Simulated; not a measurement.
# Na15F16, r2SCAN: a self-consistent calculation at fixed positions

Program: an electronic-structure code (development build), plane waves with its own PAW datasets. The cell is a crystal's, with a point defect. It was generated, and needn't be a real material.

## Input

Lengths are in Å, energies in eV and positions fractional. Keys for the starting density, mixing and convergence are left out.

```yaml
crystal:
  lattice:
    - [-4.64961232, 4.64961232, 4.64961232]
    - [4.64961232, -4.64961232, 4.64961232]
    - [4.64961232, 4.64961232, -4.64961232]
  atoms:
    - { symbol: Na, position: [0.0, 0.25, 0.75] }
    - { symbol: Na, position: [0.0, 0.5, 0.5] }
    - { symbol: Na, position: [0.0, 0.75, 0.25] }
    - { symbol: Na, position: [0.25, 0.0, 0.75] }
    - { symbol: Na, position: [0.25, 0.25, 0.5] }
    - { symbol: Na, position: [0.25, 0.5, 0.25] }
    - { symbol: Na, position: [0.25, 0.75, 0.0] }
    - { symbol: Na, position: [0.5, 0.0, 0.5] }
    - { symbol: Na, position: [0.5, 0.25, 0.25] }
    - { symbol: Na, position: [0.5, 0.5, 0.0] }
    - { symbol: Na, position: [0.5, 0.75, 0.75] }
    - { symbol: Na, position: [0.75, 0.0, 0.25] }
    - { symbol: Na, position: [0.75, 0.25, 0.0] }
    - { symbol: Na, position: [0.75, 0.5, 0.75] }
    - { symbol: Na, position: [0.75, 0.75, 0.5] }
    - { symbol: F, position: [0.5, 0.5, 0.5] }
    - { symbol: F, position: [0.5, 0.75, 0.25] }
    - { symbol: F, position: [0.5, 0.0, 0.0] }
    - { symbol: F, position: [0.5, 0.25, 0.75] }
    - { symbol: F, position: [0.75, 0.5, 0.25] }
    - { symbol: F, position: [0.75, 0.75, 0.0], spin: 0.1667 }
    - { symbol: F, position: [0.75, 0.0, 0.75], spin: 0.1667 }
    - { symbol: F, position: [0.75, 0.25, 0.5] }
    - { symbol: F, position: [0.0, 0.5, 0.0] }
    - { symbol: F, position: [0.0, 0.75, 0.75], spin: 0.1667 }
    - { symbol: F, position: [0.0, 0.0, 0.5] }
    - { symbol: F, position: [0.0, 0.25, 0.25], spin: 0.1667 }
    - { symbol: F, position: [0.25, 0.5, 0.75] }
    - { symbol: F, position: [0.25, 0.75, 0.5] }
    - { symbol: F, position: [0.25, 0.0, 0.25], spin: 0.1667 }
    - { symbol: F, position: [0.25, 0.25, 0.0], spin: 0.1667 }
kpoints:
  mp_grid: { grid: [3, 3, 3], shift: [0.0, 0.0, 0.0] }
magnetization:
  spin_polarized: true
scf:
  occupations: { method: fermi_dirac, width: 0.0774 }
hamiltonian:
  pseudopotentials: { kind: paw }
  xc: r2scan
basis:
  ecutwfc: 500
```

## Result

- Free energy: -35326.2586 eV per cell, -1139.5567 eV per atom (its zero depends on the PAW datasets)
- Energy extrapolated to zero smearing: -35326.1513 eV per cell
- Valence electrons: 247
- k-points at the start of the run: 4
- Spin: collinear

Electrons near each atom are the smooth valence density's integral over a sphere (radii in Å: Na 1.40, F 0.96). The spheres may overlap, only waves up to 11 Å⁻¹ are summed, and the values aren't ionic charges. The spin moments are the program's own, from other spheres that don't overlap.

| Atom | Electrons | Spin moment, μB |
|---|---|---|
| Na 1 | 8.41 | 0.00 |
| Na 2 | 8.42 | 0.00 |
| Na 3 | 8.41 | 0.00 |
| Na 4 | 8.41 | 0.00 |
| Na 5 | 8.41 | 0.00 |
| Na 6 | 8.41 | 0.00 |
| Na 7 | 8.41 | 0.00 |
| Na 8 | 8.42 | 0.00 |
| Na 9 | 8.41 | 0.00 |
| Na 10 | 8.42 | 0.00 |
| Na 11 | 8.41 | 0.00 |
| Na 12 | 8.41 | 0.00 |
| Na 13 | 8.41 | 0.00 |
| Na 14 | 8.41 | 0.00 |
| Na 15 | 8.41 | 0.00 |
| F 16 | 6.74 | 0.01 |
| F 17 | 6.74 | 0.01 |
| F 18 | 6.74 | 0.01 |
| F 19 | 6.74 | 0.01 |
| F 20 | 6.74 | 0.01 |
| F 21 | 6.68 | 0.14 |
| F 22 | 6.68 | 0.14 |
| F 23 | 6.74 | 0.01 |
| F 24 | 6.74 | 0.01 |
| F 25 | 6.68 | 0.14 |
| F 26 | 6.74 | 0.01 |
| F 27 | 6.68 | 0.14 |
| F 28 | 6.74 | 0.01 |
| F 29 | 6.74 | 0.01 |
| F 30 | 6.68 | 0.14 |
| F 31 | 6.68 | 0.14 |

Long-wave Fourier components of the smooth valence density, as its integral over the cell times exp(-iG·r), in electrons:

| h k l | d, Å | Re | Im |
|---|---|---|---|
| 0 0 1 | 6.575 | -8.13 | 0.00 |
| 0 1 0 | 6.575 | -8.13 | 0.00 |
| 0 1 -1 | 6.575 | -8.13 | 0.00 |
| 1 0 0 | 6.575 | -8.13 | 0.00 |
| 1 0 -1 | 6.575 | -8.13 | 0.00 |
| 1 -1 0 | 6.575 | -8.13 | 0.00 |
| 1 1 -1 | 4.650 | -7.69 | 0.00 |
| 1 -1 1 | 4.650 | -7.69 | 0.00 |
| 1 -1 -1 | 4.650 | -7.69 | 0.00 |
| 0 1 1 | 3.796 | -7.15 | 0.00 |
| 0 1 -2 | 3.796 | -7.15 | 0.00 |
| 1 0 1 | 3.796 | -7.15 | 0.00 |
| 1 0 -2 | 3.796 | -7.15 | 0.00 |
| 1 -2 0 | 3.796 | -7.15 | 0.00 |

This state isn't known to be the ground state.
